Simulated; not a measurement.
# TiSe2, r2SCAN: a self-consistent calculation at fixed positions

Program: an electronic-structure code (development build), plane waves with its own PAW datasets. The cell is a known structure type with other elements put in, at an estimated volume. It was generated, and needn't be a real material.

## Input

Lengths are in Å, energies in eV and positions fractional. Keys for the starting density, mixing and convergence are left out.

```yaml
crystal:
  lattice:
    - [3.49598982, 0.0, 0.0]
    - [-1.74799491, 3.02762009, 0.0]
    - [0.0, 0.0, 6.05971602]
  atoms:
    - { symbol: Ti, position: [0.0, 0.0, 0.0] }
    - { symbol: Se, position: [0.3333, 0.6667, 0.25] }
    - { symbol: Se, position: [0.6667, 0.3333, 0.75] }
kpoints:
  mp_grid: { grid: [6, 6, 3], shift: [0.0, 0.0, 0.5] }
magnetization:
  spin_polarized: false
scf:
  occupations: { method: gaussian, width: 0.0118 }
  lower_state_search: "off"
hamiltonian:
  pseudopotentials: { kind: paw }
  xc: r2scan
basis:
  ecutwfc: 500
```

## Result

- Free energy: -13464.4775 eV per cell, -4488.1592 eV per atom (its zero depends on the PAW datasets)
- Energy extrapolated to zero smearing: -13464.4773 eV per cell
- Valence electrons: 44
- k-points at the start of the run: 34
- Spin: not polarised

Electrons near each atom are the smooth valence density's integral over a sphere (radii in Å: Ti 1.40, Se 1.40). The spheres may overlap, only waves up to 11 Å⁻¹ are summed, and the values aren't ionic charges.

| Atom | Electrons |
|---|---|
| Ti 1 | 11.04 |
| Se 2 | 15.16 |
| Se 3 | 15.16 |

Long-wave Fourier components of the smooth valence density, as its integral over the cell times exp(-iG·r), in electrons:

| h k l | d, Å | Re | Im |
|---|---|---|---|
| 0 0 1 | 6.060 | 10.3 | 0.00 |
| 0 0 2 | 3.030 | -14.7 | 0.00 |
| 1 0 0 | 3.028 | -3.70 | 0.00 |
| 0 1 0 | 3.028 | -3.70 | 0.00 |
| 1 -1 0 | 3.028 | -3.71 | 0.00 |
| 1 0 1 | 2.708 | -11.0 | 0.00 |
| 1 0 -1 | 2.708 | 24.2 | 0.00 |
| 0 1 1 | 2.708 | 24.2 | 0.00 |
| 0 1 -1 | 2.708 | -11.0 | 0.00 |
| 1 -1 1 | 2.708 | 24.2 | 0.00 |
| 1 -1 -1 | 2.708 | -11.0 | 0.00 |
| 0 1 2 | 2.142 | 13.6 | 0.00 |
| 0 1 -2 | 2.142 | 13.4 | 0.00 |
| 1 0 2 | 2.142 | 13.4 | 0.00 |

This state isn't known to be the ground state.
